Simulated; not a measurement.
# Er2Sb2Pt2, PBE +U: a self-consistent calculation at fixed positions

Program: an electronic-structure code (development build), plane waves with its own PAW datasets. The cell is a known structure type with other elements put in, at an estimated volume. It was generated, and needn't be a real material.

## Input

Lengths are in Å, energies in eV and positions fractional. Keys for the starting density, mixing and convergence are left out.

```yaml
crystal:
  lattice:
    - [0.0, 3.19492771, 3.19492771]
    - [6.38985542, 0.0, 6.38985542]
    - [3.19492771, 3.19492771, 0.0]
  atoms:
    - { symbol: Er, position: [0.5, 0.25, 0.5], spin: 3.0 }
    - { symbol: Er, position: [0.5, 0.75, 0.5], spin: -3.0 }
    - { symbol: Sb, position: [0.0, 0.0, 0.0], spin: 0.0 }
    - { symbol: Sb, position: [0.0, 0.5, 0.0], spin: 0.0 }
    - { symbol: Pt, position: [0.25, 0.125, 0.25], spin: 0.0 }
    - { symbol: Pt, position: [0.25, 0.625, 0.25], spin: 0.0 }
kpoints:
  mp_grid: { grid: [5, 3, 5], shift: [0.0, 0.5, 0.0] }
magnetization:
  spin_polarized: true
scf:
  occupations: { method: fermi_dirac }
hamiltonian:
  pseudopotentials: { kind: paw }
  xc: pbe
  hubbard:
    projectors: all-electron-ortho-atomic
    sites: [{ species: Er, l: f, u_eff: 5.5 }]
basis:
  ecutwfc: 420
```

## Result

- Free energy: -62194.6236 eV per cell, -10365.7706 eV per atom (its zero depends on the PAW datasets)
- Energy extrapolated to zero smearing: -62194.6191 eV per cell
- Valence electrons: 110
- k-points at the start of the run: 38 (the crystal's symmetry wasn't imposed)
- Spin: collinear
- Total spin moment of the cell: about 0.0 μB

Electrons near each atom are the smooth valence density's integral over a sphere (radii in Å: Er 1.40, Sb 1.40, Pt 1.40). The spheres may overlap, only waves up to 11 Å⁻¹ are summed, and the values aren't ionic charges. The spin moments are the program's own, from other spheres that don't overlap.

| Atom | Electrons | Spin moment, μB |
|---|---|---|
| Er 1 | 20.06 | 3.01 |
| Er 2 | 20.06 | -3.01 |
| Sb 3 | 13.30 | 0.00 |
| Sb 4 | 13.30 | 0.00 |
| Pt 5 | 17.28 | -0.01 |
| Pt 6 | 17.28 | 0.01 |

Long-wave Fourier components of the smooth valence density, as its integral over the cell times exp(-iG·r), in electrons:

| h k l | d, Å | Re | Im |
|---|---|---|---|
| 0 0 1 | 3.689 | -11.8 | -25.7 |
| 0 2 0 | 3.689 | -11.8 | -25.7 |
| 1 0 0 | 3.689 | -11.8 | -25.7 |
| 1 2 1 | 3.689 | -11.8 | 25.7 |
| 0 2 1 | 3.195 | 25.6 | 0.00 |
| 1 0 1 | 3.195 | 25.6 | 0.00 |
| 1 2 0 | 3.195 | 25.6 | 0.00 |
| 0 2 -1 | 2.259 | 51.7 | 0.00 |
| 1 0 -1 | 2.259 | 51.7 | 0.00 |
| 1 2 2 | 2.259 | 51.7 | 0.00 |
| 1 4 1 | 2.259 | 51.7 | 0.00 |
| 1 -2 0 | 2.259 | 51.7 | 0.00 |
| 2 2 1 | 2.259 | 51.7 | 0.00 |
| 0 2 2 | 1.927 | -8.09 | 11.7 |

This state isn't known to be the ground state. An open f shell has many self-consistent states, and a run often ends in a higher one.
